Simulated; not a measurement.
# Zn4P6Ca4Cu2, PBEsol: a self-consistent calculation at fixed positions

Program: an electronic-structure code (development build), plane waves with its own PAW datasets. The cell is strained, with displaced atoms. It was generated, and needn't be a real material.

## Input

Lengths are in Å, energies in eV and positions fractional. Keys for the starting density, mixing and convergence are left out.

```yaml
crystal:
  lattice:
    - [2.047021, 3.52816, 0.005241]
    - [-2.044992, 3.526988, 0.001279]
    - [0.02101, 0.019963, 21.550953]
  atoms:
    - { symbol: Zn, position: [0.30956, 0.344595, 0.532691] }
    - { symbol: Zn, position: [0.678937, 0.690956, 0.032296] }
    - { symbol: Zn, position: [0.350888, 0.341384, 0.965229] }
    - { symbol: Zn, position: [0.653293, 0.652187, 0.455762] }
    - { symbol: P, position: [0.286232, 0.400439, 0.744799] }
    - { symbol: P, position: [0.698896, 0.656873, 0.242326] }
    - { symbol: Ca, position: [0.032767, 0.992778, 0.6542] }
    - { symbol: Ca, position: [0.03683, 0.985389, 0.163797] }
    - { symbol: Ca, position: [0.006594, 0.007361, 0.840592] }
    - { symbol: Ca, position: [0.959938, 0.063989, 0.33879] }
    - { symbol: P, position: [0.298977, 0.376257, 0.079731] }
    - { symbol: P, position: [0.691544, 0.62268, 0.581816] }
    - { symbol: P, position: [0.273756, 0.347818, 0.424368] }
    - { symbol: P, position: [0.690317, 0.651373, 0.923726] }
    - { symbol: Cu, position: [0.334444, 0.290857, 0.244969] }
    - { symbol: Cu, position: [0.592362, 0.682082, 0.759332] }
kpoints:
  mp_grid: { grid: [5, 5, 1], shift: [0.5, 0.5, 0.5] }
magnetization:
  spin_polarized: false
scf:
  occupations: { method: gaussian, width: 0.1996 }
  lower_state_search: "off"
hamiltonian:
  pseudopotentials: { kind: paw }
  xc: pbesol
basis:
  ecutwfc: 420
```

## Result

- Free energy: -37927.1413 eV per cell, -2370.4463 eV per atom (its zero depends on the PAW datasets)
- Energy extrapolated to zero smearing: -37927.1338 eV per cell
- Valence electrons: 156
- k-points at the start of the run: 13
- Spin: not polarised

Electrons near each atom are the smooth valence density's integral over a sphere (radii in Å: Zn 1.40, P 1.39, Ca 1.40, Cu 1.40). The spheres may overlap, only waves up to 11 Å⁻¹ are summed, and the values aren't ionic charges.

| Atom | Electrons |
|---|---|
| Zn 1 | 11.31 |
| Zn 2 | 11.34 |
| Zn 3 | 11.33 |
| Zn 4 | 11.32 |
| P 5 | 4.73 |
| P 6 | 4.72 |
| Ca 7 | 8.49 |
| Ca 8 | 8.56 |
| Ca 9 | 8.50 |
| Ca 10 | 8.45 |
| P 11 | 4.51 |
| P 12 | 4.52 |
| P 13 | 4.65 |
| P 14 | 4.58 |
| Cu 15 | 18.79 |
| Cu 16 | 18.80 |

Long-wave Fourier components of the smooth valence density, as its integral over the cell times exp(-iG·r), in electrons:

| h k l | d, Å | Re | Im |
|---|---|---|---|
| 0 0 1 | 21.551 | 1.59 | -0.97 |
| 0 0 2 | 10.775 | -10.2 | 1.58 |
| 0 0 3 | 7.184 | -3.75 | 0.65 |
| 0 0 4 | 5.388 | 41.0 | 1.39 |
| 0 0 5 | 4.310 | 12.2 | -2.26 |
| 0 0 6 | 3.592 | -12.6 | 3.46 |
| 1 0 0 | 3.541 | -18.1 | -6.76 |
| 0 1 0 | 3.539 | -13.9 | -1.47 |
| 1 1 0 | 3.528 | -13.6 | -7.11 |
| 1 0 1 | 3.495 | -15.5 | -3.51 |
| 0 1 -1 | 3.493 | 25.2 | 6.40 |
| 1 0 -1 | 3.492 | 10.7 | 6.28 |
| 0 1 1 | 3.492 | -22.3 | 0.47 |
| 1 1 1 | 3.482 | 16.9 | 12.4 |

This state isn't known to be the ground state.
